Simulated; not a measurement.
# CaMg2Bi2, a composed functional: a self-consistent calculation at fixed positions

Program: an electronic-structure code (development build), plane waves with its own PAW datasets. The cell is strained, with displaced atoms. It was generated, and needn't be a real material.

## Input

Lengths are in Å, energies in eV and positions fractional. Keys for the starting density, mixing and convergence are left out.

```yaml
crystal:
  lattice:
    - [4.820665, 0.011762, -0.019629]
    - [-2.400146, 4.074046, -0.017309]
    - [-0.031794, -0.050731, 7.566991]
  atoms:
    - { symbol: Ca, position: [0.953515, 0.986311, 0.991414] }
    - { symbol: Mg, position: [0.397913, 0.686491, 0.64556] }
    - { symbol: Mg, position: [0.65246, 0.296331, 0.383331] }
    - { symbol: Bi, position: [0.245817, 0.605983, 0.271068] }
    - { symbol: Bi, position: [0.698271, 0.308691, 0.752645] }
kpoints:
  mp_grid: { grid: [3, 3, 1], shift: [0, 0, 0] }
magnetization:
  spin_polarized: false
scf:
  occupations: { method: gaussian, width: 0.051 }
hamiltonian:
  pseudopotentials: { kind: paw }
  xc:
    exchange: pbe
    correlation: pbe
    exx: { coeff: 0.342, omega: 0.216 }
basis:
  ecutwfc: 420
```

## Result

The hybrid ran on the mesh above. Its free energy and density were then corrected to a 4×5×3 mesh, by adding the change that a PBE run showed between the two meshes.

- Free energy: -30472.6918 eV per cell, -6094.5384 eV per atom (its zero depends on the PAW datasets)
- Valence electrons: 60
- k-points at the start of the run: 5
- Spin: not polarised

Electrons near each atom are the smooth valence density's integral over a sphere (radii in Å: Ca 1.40, Mg 1.40, Bi 1.40). The spheres may overlap, only waves up to 11 Å⁻¹ are summed, and the values aren't ionic charges.

| Atom | Electrons |
|---|---|
| Ca 1 | 8.31 |
| Mg 2 | 8.94 |
| Mg 3 | 8.96 |
| Bi 4 | 13.09 |
| Bi 5 | 13.14 |

Long-wave Fourier components of the smooth valence density, as its integral over the cell times exp(-iG·r), in electrons:

| h k l | d, Å | Re | Im |
|---|---|---|---|
| 0 0 1 | 7.566 | -5.29 | 1.67 |
| 1 0 0 | 4.159 | -7.49 | 3.18 |
| 1 -1 0 | 4.141 | -15.0 | 4.28 |
| 0 1 0 | 4.080 | -10.6 | -3.03 |
| 0 0 2 | 3.783 | -14.1 | 3.86 |
| 1 0 -1 | 3.666 | 24.1 | 6.35 |
| 1 -1 -1 | 3.633 | 8.05 | -0.54 |
| 1 -1 1 | 3.632 | 15.0 | 0.90 |
| 1 0 1 | 3.624 | 2.08 | -3.48 |
| 0 1 -1 | 3.611 | 6.38 | -2.71 |
| 0 1 1 | 3.571 | 14.8 | 4.18 |
| 1 0 -2 | 2.818 | 16.2 | 1.25 |
| 1 -1 -2 | 2.794 | 4.79 | 1.54 |
| 1 -1 2 | 2.793 | 25.4 | -5.43 |

This state isn't known to be the ground state.
